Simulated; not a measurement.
# YRu2Ge2, r2SCAN: a self-consistent calculation at fixed positions

Program: an electronic-structure code (development build), plane waves with its own PAW datasets. The cell matches entry 1538035 of the Crystallography Open Database, at 1.028 times its volume per atom.

## Input

Lengths are in Å, energies in eV and positions fractional. Keys for the starting density, mixing and convergence are left out.

```yaml
crystal:
  lattice:
    - [-2.13196165, 2.13196165, 4.96381224]
    - [2.13196165, -2.13196165, 4.96381224]
    - [2.13196165, 2.13196165, -4.96381224]
  atoms:
    - { symbol: "Y", position: [0.0, 0.0, 0.0] }
    - { symbol: Ru, position: [0.75, 0.25, 0.5] }
    - { symbol: Ru, position: [0.25, 0.75, 0.5] }
    - { symbol: Ge, position: [0.371, 0.371, 0.0] }
    - { symbol: Ge, position: [0.629, 0.629, 0.0] }
kpoints:
  mp_grid: { grid: [5, 5, 6], shift: [0.0, 0.0, 0.5] }
magnetization:
  spin_polarized: false
scf:
  occupations: { method: fermi_dirac, width: 0.094 }
  lower_state_search: "off"
hamiltonian:
  pseudopotentials: { kind: paw }
  xc: r2scan
basis:
  ecutwfc: 500
```

## Result

- Free energy: -24250.4997 eV per cell, -4850.0999 eV per atom (its zero depends on the PAW datasets)
- Energy extrapolated to zero smearing: -24250.4644 eV per cell
- Valence electrons: 71
- k-points at the start of the run: 45
- Spin: not polarised

Electrons near each atom are the smooth valence density's integral over a sphere (radii in Å: Y 1.40, Ru 1.40, Ge 1.40). The spheres may overlap, only waves up to 11 Å⁻¹ are summed, and the values aren't ionic charges.

| Atom | Electrons |
|---|---|
| Y 1 | 8.70 |
| Ru 2 | 15.38 |
| Ru 3 | 15.38 |
| Ge 4 | 13.50 |
| Ge 5 | 13.50 |

Long-wave Fourier components of the smooth valence density, as its integral over the cell times exp(-iG·r), in electrons:

| h k l | d, Å | Re | Im |
|---|---|---|---|
| 1 1 -1 | 4.964 | -19.7 | 0.00 |
| 0 1 0 | 3.918 | -8.47 | 0.00 |
| 0 1 -1 | 3.918 | -8.47 | 0.00 |
| 1 0 0 | 3.918 | -8.47 | 0.00 |
| 1 0 -1 | 3.918 | -8.47 | 0.00 |
| 0 0 1 | 3.015 | 5.16 | 0.00 |
| 1 -1 0 | 3.015 | 5.15 | 0.00 |
| 1 2 -2 | 2.614 | 17.8 | 0.00 |
| 1 2 -1 | 2.614 | 17.8 | 0.00 |
| 2 1 -1 | 2.614 | 17.8 | 0.00 |
| 2 1 -2 | 2.614 | 17.8 | 0.00 |
| 0 2 -1 | 2.577 | 19.9 | 0.00 |
| 1 1 0 | 2.577 | 19.9 | 0.00 |
| 1 1 -2 | 2.577 | 19.9 | 0.00 |

This state isn't known to be the ground state.
